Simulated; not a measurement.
# Hf4O8, r2SCAN: a self-consistent calculation at fixed positions

Program: an electronic-structure code (development build), plane waves with its own PAW datasets. The cell is strained, with displaced atoms. It was generated, and needn't be a real material.

## Input

Lengths are in Å, energies in eV and positions fractional. Keys for the starting density, mixing and convergence are left out.

```yaml
crystal:
  lattice:
    - [5.1344, 0.074234, 0.119926]
    - [0.075055, 5.31196, -0.0581]
    - [-0.725277, -0.070973, 5.372767]
  atoms:
    - { symbol: Hf, position: [0.26408, 0.043044, 0.162044] }
    - { symbol: Hf, position: [0.720973, 0.544126, 0.322729] }
    - { symbol: Hf, position: [0.731271, 0.947918, 0.795203] }
    - { symbol: Hf, position: [0.280718, 0.477122, 0.71206] }
    - { symbol: O, position: [0.082559, 0.395365, 0.356416] }
    - { symbol: O, position: [0.938449, 0.855825, 0.147514] }
    - { symbol: O, position: [0.94239, 0.65819, 0.662481] }
    - { symbol: O, position: [0.09864, 0.134829, 0.860841] }
    - { symbol: O, position: [0.420422, 0.723665, 0.508169] }
    - { symbol: O, position: [0.584258, 0.21816, 0.988945] }
    - { symbol: O, position: [0.553609, 0.271719, 0.52488] }
    - { symbol: O, position: [0.447307, 0.733199, 0.00656] }
kpoints:
  mp_grid: { grid: [4, 4, 4], shift: [0.5, 0.5, 0.0] }
magnetization:
  spin_polarized: false
scf:
  occupations: { method: fermi_dirac, width: 0.0366 }
  lower_state_search: "off"
hamiltonian:
  pseudopotentials: { kind: paw }
  xc: r2scan
basis:
  ecutwfc: 500
```

## Result

- Free energy: -67502.0087 eV per cell, -5625.1674 eV per atom (its zero depends on the PAW datasets)
- Energy extrapolated to zero smearing: -67502.0087 eV per cell
- Valence electrons: 152
- k-points at the start of the run: 32
- Spin: not polarised

Electrons near each atom are the smooth valence density's integral over a sphere (radii in Å: Hf 1.40, O 0.95). The spheres may overlap, only waves up to 11 Å⁻¹ are summed, and the values aren't ionic charges.

| Atom | Electrons |
|---|---|
| Hf 1 | 24.56 |
| Hf 2 | 24.14 |
| Hf 3 | 24.28 |
| Hf 4 | 24.49 |
| O 5 | 5.82 |
| O 6 | 5.82 |
| O 7 | 5.91 |
| O 8 | 5.92 |
| O 9 | 5.85 |
| O 10 | 5.83 |
| O 11 | 5.79 |
| O 12 | 5.82 |

Long-wave Fourier components of the smooth valence density, as its integral over the cell times exp(-iG·r), in electrons:

| h k l | d, Å | Re | Im |
|---|---|---|---|
| 0 0 1 | 5.387 | 3.46 | 5.56 |
| 0 1 0 | 5.309 | -2.40 | 5.59 |
| 1 0 0 | 5.103 | -13.1 | -1.81 |
| 1 0 -1 | 3.927 | 0.64 | -4.86 |
| 0 1 -1 | 3.825 | 40.3 | -3.59 |
| 0 1 1 | 3.739 | 36.2 | -2.39 |
| 1 1 0 | 3.727 | -14.0 | 2.32 |
| 1 -1 0 | 3.633 | 21.4 | 0.12 |
| 1 0 1 | 3.517 | 1.70 | -9.21 |
| 1 1 -1 | 3.214 | 59.7 | -2.80 |
| 1 -1 -1 | 3.104 | 59.4 | -0.96 |
| 1 1 1 | 2.936 | -57.4 | -1.54 |
| 1 -1 1 | 2.928 | -51.2 | -1.12 |
| 0 0 2 | 2.694 | -33.2 | -1.45 |

This state isn't known to be the ground state.
